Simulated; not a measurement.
# RuHg3, PBE with spin-orbit coupling: a self-consistent calculation at fixed positions

Program: an electronic-structure code (development build), plane waves with its own PAW datasets. The cell is a known structure type with other elements put in, at an estimated volume. It was generated, and needn't be a real material.

## Input

Lengths are in Å, energies in eV and positions fractional. Keys for the starting density, mixing and convergence are left out.

```yaml
crystal:
  lattice:
    - [4.34928937, 0.0, 0.0]
    - [0.0, 4.34928937, 0.0]
    - [0.0, 0.0, 4.34928937]
  atoms:
    - { symbol: Ru, position: [0.0, 0.0, 0.0], spin: 2, spin_axis: [0.0, 0.0, 1.0] }
    - { symbol: Hg, position: [0.0, 0.5, 0.5] }
    - { symbol: Hg, position: [0.5, 0.0, 0.5] }
    - { symbol: Hg, position: [0.5, 0.5, 0.0] }
kpoints:
  mp_grid: { grid: [4, 4, 4], shift: [0.0, 0.0, 0.0] }
magnetization:
  noncollinear: true
  spin_orbit: true
scf:
  occupations: { method: fermi_dirac, width: 0.1316 }
hamiltonian:
  pseudopotentials: { kind: paw_fr }
  xc: pbe
basis:
  ecutwfc: 420
```

## Result

- Free energy: -47440.8260 eV per cell, -11860.2065 eV per atom (its zero depends on the PAW datasets)
- Energy extrapolated to zero smearing: -47440.7676 eV per cell
- Valence electrons: 76
- k-points at the start of the run: 18
- Spin: spinor wavefunctions, with every site's spin moment under 0.01 μB

Electrons near each atom are the smooth valence density's integral over a sphere (radii in Å: Ru 1.40, Hg 1.40). The spheres may overlap, only waves up to 11 Å⁻¹ are summed, and the values aren't ionic charges.

| Atom | Electrons |
|---|---|
| Ru 1 | 14.73 |
| Hg 2 | 18.57 |
| Hg 3 | 18.57 |
| Hg 4 | 18.57 |

Long-wave Fourier components of the smooth valence density, as its integral over the cell times exp(-iG·r), in electrons:

| h k l | d, Å | Re | Im |
|---|---|---|---|
| 0 0 1 | 4.349 | -3.26 | 0.00 |
| 0 1 0 | 4.349 | -3.26 | 0.00 |
| 1 0 0 | 4.349 | -3.26 | 0.00 |
| 0 1 1 | 3.075 | -2.90 | 0.00 |
| 0 1 -1 | 3.075 | -2.90 | 0.00 |
| 1 0 1 | 3.075 | -2.90 | 0.00 |
| 1 0 -1 | 3.075 | -2.90 | 0.00 |
| 1 1 0 | 3.075 | -2.90 | 0.00 |
| 1 -1 0 | 3.075 | -2.90 | 0.00 |
| 1 1 1 | 2.511 | 39.4 | 0.00 |
| 1 1 -1 | 2.511 | 39.4 | 0.00 |
| 1 -1 1 | 2.511 | 39.4 | 0.00 |
| 1 -1 -1 | 2.511 | 39.4 | 0.00 |
| 0 0 2 | 2.175 | 32.9 | 0.00 |

This state isn't known to be the ground state.
